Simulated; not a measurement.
# W2Co2B2, PBE0: a self-consistent calculation at fixed positions

Program: an electronic-structure code (development build), plane waves with its own PAW datasets. The cell is a known structure type with other elements put in, then strained and with its atoms displaced. It was generated, and needn't be a real material.

## Input

Lengths are in Å, energies in eV and positions fractional. Keys for the starting density, mixing and convergence are left out.

```yaml
crystal:
  lattice:
    - [3.107222, -0.002426, -0.053143]
    - [1.55888, -6.624309, -0.025105]
    - [0.05149, 0.000654, -2.847699]
  atoms:
    - { symbol: W, position: [0.855166, 0.209432, 0.757815] }
    - { symbol: W, position: [0.151143, 0.822371, 0.229247] }
    - { symbol: Co, position: [0.278042, 0.408145, 0.221122] }
    - { symbol: Co, position: [0.691722, 0.588489, 0.779852] }
    - { symbol: B, position: [0.492489, 0.071173, 0.196978] }
    - { symbol: B, position: [0.490822, 0.927519, 0.764915] }
kpoints:
  mp_grid: { grid: [4, 2, 5], shift: [0, 0, 0] }
magnetization:
  spin_polarized: false
scf:
  occupations: { method: fermi_dirac }
hamiltonian:
  pseudopotentials: { kind: paw }
  xc: pbe0
basis:
  ecutwfc: 420
```

## Result

The hybrid ran on the mesh above. Its free energy and density were then corrected to a 6×3×6 mesh, by adding the change that a PBE run showed between the two meshes.

- Free energy: -31324.4801 eV per cell, -5220.7467 eV per atom (its zero depends on the PAW datasets)
- Valence electrons: 68
- k-points at the start of the run: 22
- Spin: not polarised

Electrons near each atom are the smooth valence density's integral over a sphere (radii in Å: W 1.40, Co 1.39, B 1.15). The spheres may overlap, only waves up to 11 Å⁻¹ are summed, and the values aren't ionic charges.

| Atom | Electrons |
|---|---|
| W 1 | 13.07 |
| W 2 | 13.23 |
| Co 3 | 17.56 |
| Co 4 | 17.41 |
| B 5 | 3.87 |
| B 6 | 4.05 |

Long-wave Fourier components of the smooth valence density, as the integral over the cell of the density times exp(-iG·r), in electrons:

| h k l | d, Å | Re | Im |
|---|---|---|---|
| 0 1 0 | 6.623 | -13.9 | -1.09 |
| 0 2 0 | 3.312 | 1.18 | 2.78 |
| 1 1 0 | 3.025 | 4.20 | -2.67 |
| 1 0 0 | 3.023 | -0.93 | -1.04 |
| 0 0 1 | 2.846 | 6.44 | 0.11 |
| 0 1 -1 | 2.616 | -0.70 | 1.51 |
| 0 1 1 | 2.615 | -4.72 | -0.92 |
| 1 2 0 | 2.542 | 17.0 | 1.76 |
| 1 -1 0 | 2.538 | 8.61 | 0.80 |
| 0 3 0 | 2.208 | -4.76 | 2.57 |
| 0 2 -1 | 2.159 | -21.5 | 0.96 |
| 0 2 1 | 2.158 | 24.1 | -0.57 |
| 1 1 1 | 2.109 | 21.1 | 1.64 |
| 1 0 1 | 2.109 | -26.5 | -2.02 |

This state isn't known to be the ground state. Spin polarisation was switched off, and a magnetic state may lie much lower.
